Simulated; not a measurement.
# SbCr3O, PBE +U: a self-consistent calculation at fixed positions

Program: an electronic-structure code (development build), plane waves with its own PAW datasets. The cell is a known structure type with other elements put in, then strained and with its atoms displaced. It was generated, and needn't be a real material.

## Input

Lengths are in Å, energies in eV and positions fractional. Keys for the starting density, mixing and convergence are left out.

```yaml
crystal:
  lattice:
    - [4.426038, -0.008517, 0.016784]
    - [-0.008517, 4.419665, 0.035356]
    - [0.016784, 0.035356, 4.346342]
  atoms:
    - { symbol: Sb, position: [0.502022, 0.503106, 0.491457] }
    - { symbol: Cr, position: [0.508421, 0.018225, 0.966131] }
    - { symbol: Cr, position: [0.0141, 0.506401, 0.039048] }
    - { symbol: Cr, position: [0.003499, 0.97776, 0.467675] }
    - { symbol: O, position: [0.981431, 0.96603, 0.028893] }
kpoints:
  mp_grid: { grid: [4, 4, 4], shift: [0.5, 0.5, 0.5] }
magnetization:
  spin_polarized: true
scf:
  occupations: { method: fermi_dirac }
hamiltonian:
  pseudopotentials: { kind: paw }
  xc: pbe
  hubbard:
    projectors: all-electron-ortho-atomic
    sites: [{ species: Cr, l: d, u_eff: 1.8 }]
basis:
  ecutwfc: 420
```

## Result

- Free energy: -17181.0059 eV per cell, -3436.2012 eV per atom (its zero depends on the PAW datasets)
- Energy extrapolated to zero smearing: -17180.9513 eV per cell
- Valence electrons: 63
- k-points at the start of the run: 32
- Spin: collinear
- Total spin moment of the cell: about 4.3 μB

Electrons near each atom are the smooth valence density's integral over a sphere (radii in Å: Sb 1.40, Cr 1.40, O 0.95). The spheres may overlap, only waves up to 11 Å⁻¹ are summed, and the values aren't ionic charges. The spin moments are the program's own, from other spheres that don't overlap.

| Atom | Electrons | Spin moment, μB |
|---|---|---|
| Sb 1 | 13.15 | -0.09 |
| Cr 2 | 13.03 | 3.31 |
| Cr 3 | 13.11 | 3.17 |
| Cr 4 | 13.25 | -2.92 |
| O 5 | 5.71 | -0.04 |

Long-wave Fourier components of the smooth valence density, as its integral over the cell times exp(-iG·r), in electrons:

| h k l | d, Å | Re | Im |
|---|---|---|---|
| 1 0 0 | 4.426 | 5.03 | 0.10 |
| 0 1 0 | 4.419 | 4.81 | 2.08 |
| 0 0 1 | 4.346 | 4.64 | -4.23 |
| 1 -1 0 | 3.133 | 3.90 | -2.07 |
| 0 1 1 | 3.124 | 4.97 | 0.89 |
| 1 1 0 | 3.121 | 3.90 | 5.20 |
| 1 0 1 | 3.113 | 3.75 | -6.39 |
| 1 0 -1 | 3.089 | 4.25 | 6.94 |
| 0 1 -1 | 3.074 | 3.32 | -3.34 |
| 1 1 1 | 2.555 | -27.9 | 0.48 |
| 1 -1 -1 | 2.549 | -28.0 | 3.31 |
| 1 -1 1 | 2.534 | -28.1 | -1.75 |
| 1 1 -1 | 2.515 | -28.2 | 5.43 |
| 2 0 0 | 2.213 | 32.0 | -1.81 |

This state isn't known to be the ground state.
